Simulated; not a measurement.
# ZnAlF5, PBE: a self-consistent calculation at fixed positions

Program: an electronic-structure code (development build), plane waves with its own PAW datasets. The cell is a known structure type with other elements put in, then strained and with its atoms displaced. It was generated, and needn't be a real material.

## Input

Lengths are in Å, energies in eV and positions fractional. Keys for the starting density, mixing and convergence are left out.

```yaml
crystal:
  lattice:
    - [-0.015966, -0.026759, 3.586981]
    - [3.639788, -3.058638, 1.800236]
    - [3.688215, 3.097169, -1.832989]
  atoms:
    - { symbol: Zn, position: [0.026922, 0.004956, 0.009028] }
    - { symbol: Al, position: [0.032741, 0.499779, 0.515581] }
    - { symbol: F, position: [0.025793, 0.751742, 0.754395] }
    - { symbol: F, position: [0.003192, 0.258458, 0.262784] }
    - { symbol: F, position: [0.504267, 0.50504, 0.518336] }
    - { symbol: F, position: [0.716258, 0.801249, 0.208813] }
    - { symbol: F, position: [0.300578, 0.209765, 0.795642] }
kpoints:
  mp_grid: { grid: [6, 4, 4], shift: [0.5, 0.0, 0.5] }
magnetization:
  spin_polarized: false
scf:
  occupations: { method: cold, width: 0.1526 }
  lower_state_search: "off"
hamiltonian:
  pseudopotentials: { kind: paw }
  xc: pbe
basis:
  ecutwfc: 420
```

## Result

- Free energy: -7905.0070 eV per cell, -1129.2867 eV per atom (its zero depends on the PAW datasets)
- Energy extrapolated to zero smearing: -7905.0070 eV per cell
- Valence electrons: 50
- k-points at the start of the run: 48
- Spin: not polarised

Electrons near each atom are the smooth valence density's integral over a sphere (radii in Å: Zn 1.40, Al 1.40, F 0.96). The spheres may overlap, only waves up to 11 Å⁻¹ are summed, and the values aren't ionic charges.

| Atom | Electrons |
|---|---|
| Zn 1 | 11.58 |
| Al 2 | 4.87 |
| F 3 | 6.80 |
| F 4 | 6.79 |
| F 5 | 6.84 |
| F 6 | 6.76 |
| F 7 | 6.79 |

Long-wave Fourier components of the smooth valence density, as its integral over the cell times exp(-iG·r), in electrons:

| h k l | d, Å | Re | Im |
|---|---|---|---|
| 0 0 1 | 4.725 | 5.40 | 0.27 |
| 0 1 0 | 4.677 | 5.61 | -0.22 |
| 0 1 1 | 3.664 | 15.7 | -1.29 |
| 1 0 -1 | 3.233 | 1.21 | 0.10 |
| 1 1 0 | 3.210 | 2.84 | -0.99 |
| 1 1 -1 | 3.116 | 11.2 | -2.14 |
| 1 0 0 | 3.075 | 11.3 | -2.25 |
| 0 1 -1 | 3.064 | 16.1 | 1.18 |
| 1 0 -2 | 2.389 | -9.22 | -1.48 |
| 0 0 2 | 2.363 | -5.44 | -0.70 |
| 1 2 0 | 2.358 | -9.58 | 0.51 |
| 1 -1 -1 | 2.358 | -9.19 | -1.15 |
| 1 1 1 | 2.353 | -9.01 | 0.77 |
| 0 2 0 | 2.338 | -5.11 | 0.40 |

This state isn't known to be the ground state.
